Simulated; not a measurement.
# F6NaMnCs2, PBEsol: a self-consistent calculation at fixed positions

Program: an electronic-structure code (development build), plane waves with its own PAW datasets. The cell is strained, with displaced atoms. It was generated, and needn't be a real material.

## Input

Lengths are in Å, energies in eV and positions fractional. Keys for the starting density, mixing and convergence are left out.

```yaml
crystal:
  lattice:
    - [0.134872, 4.249792, 4.274598]
    - [4.301876, -0.082753, 4.492223]
    - [4.2556, 4.421141, -0.036477]
  atoms:
    - { symbol: F, position: [0.79988, 0.226092, 0.230601] }
    - { symbol: F, position: [0.19017, 0.793598, 0.198044] }
    - { symbol: F, position: [0.24249, 0.773713, 0.754054] }
    - { symbol: F, position: [0.764415, 0.225706, 0.798411] }
    - { symbol: F, position: [0.217274, 0.216644, 0.791306] }
    - { symbol: F, position: [0.789503, 0.782378, 0.216449] }
    - { symbol: Na, position: [0.498784, 0.480994, 0.515648] }
    - { symbol: Mn, position: [0.99756, 0.00708, 0.005928] }
    - { symbol: Cs, position: [0.260034, 0.242328, 0.237834] }
    - { symbol: Cs, position: [0.731498, 0.771223, 0.742749] }
kpoints:
  mp_grid: { grid: [4, 4, 4], shift: [0.0, 0.5, 0.0] }
magnetization:
  spin_polarized: false
scf:
  occupations: { method: fermi_dirac, width: 0.0132 }
  lower_state_search: "off"
hamiltonian:
  pseudopotentials: { kind: paw }
  xc: pbesol
total_charge: 2
basis:
  ecutwfc: 420
```

## Result

- Free energy: -21336.7035 eV per cell, -2133.6703 eV per atom (its zero depends on the PAW datasets)
- Energy extrapolated to zero smearing: -21336.6936 eV per cell
- Valence electrons: 82
- k-points at the start of the run: 32
- Spin: not polarised

Electrons near each atom are the smooth valence density's integral over a sphere (radii in Å: F 0.96, Na 1.40, Mn 1.40, Cs 1.40). The spheres may overlap, only waves up to 11 Å⁻¹ are summed, and the values aren't ionic charges.

| Atom | Electrons |
|---|---|
| F 1 | 6.60 |
| F 2 | 6.65 |
| F 3 | 6.56 |
| F 4 | 6.58 |
| F 5 | 6.59 |
| F 6 | 6.57 |
| Na 7 | 8.22 |
| Mn 8 | 15.70 |
| Cs 9 | 6.63 |
| Cs 10 | 6.62 |

Long-wave Fourier components of the smooth valence density, as its integral over the cell times exp(-iG·r), in electrons:

| h k l | d, Å | Re | Im |
|---|---|---|---|
| 0 1 0 | 5.124 | 13.2 | -1.71 |
| 0 0 1 | 5.051 | 12.9 | 0.42 |
| 1 1 1 | 5.005 | 11.8 | -0.71 |
| 1 0 0 | 4.797 | 11.7 | 0.19 |
| 1 1 0 | 4.393 | 22.4 | 0.35 |
| 1 0 1 | 4.370 | 23.4 | -5.09 |
| 0 1 1 | 4.208 | 21.7 | -2.46 |
| 0 1 -1 | 3.193 | 15.2 | 0.60 |
| 1 2 1 | 3.106 | 13.2 | 1.52 |
| 1 1 2 | 3.066 | 14.4 | -2.12 |
| 2 1 1 | 3.011 | 14.5 | -3.66 |
| 1 -1 0 | 2.998 | 13.6 | -0.61 |
| 1 0 -1 | 2.975 | 13.1 | 4.29 |
| 1 2 0 | 2.708 | -0.17 | -2.27 |

This state isn't known to be the ground state.
